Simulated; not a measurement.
# K2O4Cr2, r2SCAN +U: a self-consistent calculation at fixed positions

Program: an electronic-structure code (development build), plane waves with its own PAW datasets. The cell matches entry 1534559 of the Crystallography Open Database, at 0.966 times its volume per atom.

## Input

Lengths are in Å, energies in eV and positions fractional. Keys for the starting density, mixing and convergence are left out.

```yaml
crystal:
  lattice:
    - [1.50476779, 0.86878166, 5.89607944]
    - [-1.50476779, 0.86878166, 5.89607944]
    - [0.0, -3.47512663, 11.79215889]
  atoms:
    - { symbol: K, position: [0.0, 0.0, 0.0] }
    - { symbol: K, position: [0.0, 0.0, 0.5] }
    - { symbol: O, position: [0.2241, 0.2241, 0.11205] }
    - { symbol: O, position: [0.2241, 0.2241, 0.61205] }
    - { symbol: O, position: [0.7759, 0.7759, 0.38795] }
    - { symbol: O, position: [0.7759, 0.7759, 0.88795] }
    - { symbol: Cr, position: [0.5, 0.5, 0.25] }
    - { symbol: Cr, position: [0.5, 0.5, 0.75] }
kpoints:
  mp_grid: { grid: [7, 7, 4], shift: [0.0, 0.0, 0.5] }
magnetization:
  spin_polarized: true
scf:
  occupations: { method: fermi_dirac }
hamiltonian:
  pseudopotentials: { kind: paw }
  xc: r2scan
  hubbard:
    projectors: all-electron-ortho-atomic
    sites: [{ species: Cr, l: d, u_eff: 6.77 }]
basis:
  ecutwfc: 500
```

## Result

- Free energy: -12124.4879 eV per cell, -1515.5610 eV per atom (its zero depends on the PAW datasets)
- Energy extrapolated to zero smearing: -12124.4879 eV per cell
- Valence electrons: 70
- k-points at the start of the run: 56
- Spin: collinear
- Total spin moment of the cell: about 6.0 μB

Electrons near each atom are the smooth valence density's integral over a sphere (radii in Å: K 1.40, O 0.95, Cr 1.40). The spheres may overlap, only waves up to 11 Å⁻¹ are summed, and the values aren't ionic charges. The spin moments are the program's own, from other spheres that don't overlap.

| Atom | Electrons | Spin moment, μB |
|---|---|---|
| K 1 | 8.02 | 0.00 |
| K 2 | 8.02 | 0.00 |
| O 3 | 5.82 | -0.05 |
| O 4 | 5.82 | -0.05 |
| O 5 | 5.82 | -0.05 |
| O 6 | 5.82 | -0.05 |
| Cr 7 | 13.88 | 2.57 |
| Cr 8 | 13.88 | 2.57 |

Long-wave Fourier components of the smooth valence density, as its integral over the cell times exp(-iG·r), in electrons:

| h k l | d, Å | Re | Im |
|---|---|---|---|
| 1 1 2 | 5.896 | -20.3 | 0.00 |
| 2 2 4 | 2.948 | 17.8 | 0.00 |
| 0 0 2 | 2.579 | -5.30 | 0.00 |
| 1 0 0 | 2.579 | -5.30 | 0.00 |
| 0 1 0 | 2.579 | -5.30 | 0.00 |
| 1 1 0 | 2.500 | 9.44 | 0.00 |
| 1 0 2 | 2.500 | 9.44 | 0.00 |
| 0 1 2 | 2.500 | 9.44 | 0.00 |
| 1 1 4 | 2.245 | 33.4 | 0.00 |
| 2 1 2 | 2.245 | 33.4 | 0.00 |
| 1 2 2 | 2.245 | 33.4 | 0.00 |
| 2 2 2 | 2.098 | 1.95 | 0.00 |
| 2 1 4 | 2.098 | 1.95 | 0.00 |
| 1 2 4 | 2.098 | 1.95 | 0.00 |

This state isn't known to be the ground state.
